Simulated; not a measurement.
# N2Nd2, RPBE +U: a self-consistent calculation at fixed positions

Program: an electronic-structure code (development build), plane waves with its own PAW datasets. The cell is a known structure type with other elements put in, at an estimated volume. It was generated, and needn't be a real material.

## Input

Lengths are in Å, energies in eV and positions fractional. Keys for the starting density, mixing and convergence are left out.

```yaml
crystal:
  lattice:
    - [0.0, 4.981474, 4.981474]
    - [2.490737, 0.0, 2.490737]
    - [2.490737, 2.490737, 0.0]
  atoms:
    - { symbol: "N", position: [0.0, 0.0, 0.0], spin: 2.12 }
    - { symbol: "N", position: [0.5, 0.0, 0.0], spin: 2.12 }
    - { symbol: Nd, position: [0.25, 0.5, 0.5], spin: 2.12 }
    - { symbol: Nd, position: [0.75, 0.5, 0.5], spin: 2.12 }
kpoints:
  mp_grid: { grid: [3, 6, 6], shift: [0.0, 0.0, 0.0] }
magnetization:
  spin_polarized: true
scf:
  occupations: { method: fermi_dirac }
  lower_state_search: "off"
hamiltonian:
  pseudopotentials: { kind: paw }
  xc: rpbe
  hubbard:
    projectors: all-electron-ortho-atomic
    sites: [{ species: Nd, l: f, u_eff: 4.31 }]
basis:
  ecutwfc: 420
```

## Result

- Free energy: -15457.0847 eV per cell, -3864.2712 eV per atom (its zero depends on the PAW datasets)
- Valence electrons: 38
- Spin: collinear
- Total spin moment of the cell: about 6.0 μB

Electrons near each atom are the smooth valence density's integral over a sphere (radii in Å: N 1.02, Nd 1.40). The spheres may overlap, only waves up to 11 Å⁻¹ are summed, and the values aren't ionic charges. The spin moments are the program's own, from other spheres that don't overlap.

| Atom | Electrons | Spin moment, μB |
|---|---|---|
| N 1 | 4.85 | -0.12 |
| N 2 | 4.85 | -0.12 |
| Nd 3 | 11.68 | 2.92 |
| Nd 4 | 11.68 | 2.92 |

Long-wave Fourier components of the smooth valence density, as its integral over the cell times exp(-iG·r), in electrons:

| h k l | d, Å | Re | Im |
|---|---|---|---|
| 0 0 1 | 2.876 | -5.63 | 0.00 |
| 0 1 0 | 2.876 | -5.63 | 0.00 |
| 2 0 0 | 2.876 | -5.63 | 0.00 |
| 2 1 1 | 2.876 | -5.63 | 0.00 |
| 0 1 1 | 2.491 | 15.9 | 0.00 |
| 2 0 1 | 2.491 | 15.9 | 0.00 |
| 2 1 0 | 2.491 | 15.9 | 0.00 |
| 0 1 -1 | 1.761 | 7.27 | 0.00 |
| 2 0 -1 | 1.761 | 7.27 | 0.00 |
| 2 1 2 | 1.761 | 7.27 | 0.00 |
| 2 -1 0 | 1.761 | 7.27 | 0.00 |
| 2 2 1 | 1.761 | 7.27 | 0.00 |
| 4 1 1 | 1.761 | 7.27 | 0.00 |
| 0 1 2 | 1.502 | -0.08 | 0.00 |

This state isn't known to be the ground state. An open f shell has many self-consistent states, and a run often ends in a higher one.
